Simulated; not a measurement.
# Sr2H2I2, revPBE0: a self-consistent calculation at fixed positions

Program: an electronic-structure code (development build), plane waves with its own PAW datasets. The cell is strained, with displaced atoms. It was generated, and needn't be a real material.

## Input

Lengths are in Å, energies in eV and positions fractional. Keys for the starting density, mixing and convergence are left out.

```yaml
crystal:
  lattice:
    - [4.399574, 0.145725, -0.018889]
    - [0.145725, 4.371021, 0.055101]
    - [-0.036517, 0.106521, 8.559943]
  atoms:
    - { symbol: Sr, position: [0.997786, 0.50552, 0.203697] }
    - { symbol: Sr, position: [0.49281, 0.996444, 0.800402] }
    - { symbol: H, position: [0.005609, 0.991767, 0.998073] }
    - { symbol: H, position: [0.503534, 0.497948, 0.999749] }
    - { symbol: I, position: [0.014145, 0.507068, 0.697562] }
    - { symbol: I, position: [0.495084, 0.011425, 0.296388] }
kpoints:
  mp_grid: { grid: [3, 3, 1], shift: [0, 0, 0] }
magnetization:
  spin_polarized: false
scf:
  occupations: { method: cold, width: 0.0163 }
hamiltonian:
  pseudopotentials: { kind: paw }
  xc: revpbe0
basis:
  ecutwfc: 420
```

## Result

The hybrid ran on the mesh above. Its free energy and density were then corrected to a 4×4×2 mesh, by adding the change that a revPBE run showed between the two meshes.

- Free energy: -22181.7295 eV per cell, -3696.9549 eV per atom (its zero depends on the PAW datasets)
- Valence electrons: 56
- k-points at the start of the run: 5
- Spin: not polarised

Electrons near each atom are the smooth valence density's integral over a sphere (radii in Å: Sr 1.40, H 0.66, I 1.40). The spheres may overlap, only waves up to 11 Å⁻¹ are summed, and the values aren't ionic charges.

| Atom | Electrons |
|---|---|
| Sr 1 | 7.97 |
| Sr 2 | 7.97 |
| H 3 | 0.61 |
| H 4 | 0.61 |
| I 5 | 15.22 |
| I 6 | 15.23 |

Long-wave Fourier components of the smooth valence density, as its integral over the cell times exp(-iG·r), in electrons:

| h k l | d, Å | Re | Im |
|---|---|---|---|
| 0 0 1 | 8.558 | -2.26 | -0.23 |
| 1 0 0 | 4.392 | -0.04 | -1.80 |
| 0 1 0 | 4.363 | -0.02 | 0.06 |
| 0 0 2 | 4.279 | -29.4 | -0.50 |
| 0 1 1 | 3.928 | -0.71 | -11.9 |
| 1 0 -1 | 3.923 | -1.60 | -11.7 |
| 1 0 1 | 3.892 | 0.44 | 12.5 |
| 0 1 -1 | 3.847 | 1.88 | 12.2 |
| 1 1 0 | 3.204 | -29.5 | 1.64 |
| 0 1 2 | 3.095 | 0.42 | 17.7 |
| 1 0 -2 | 3.080 | 0.57 | 18.6 |
| 1 0 2 | 3.050 | 0.12 | -16.2 |
| 0 1 -2 | 3.017 | -1.02 | -17.1 |
| 1 1 1 | 3.012 | 4.59 | -0.37 |

This state isn't known to be the ground state.
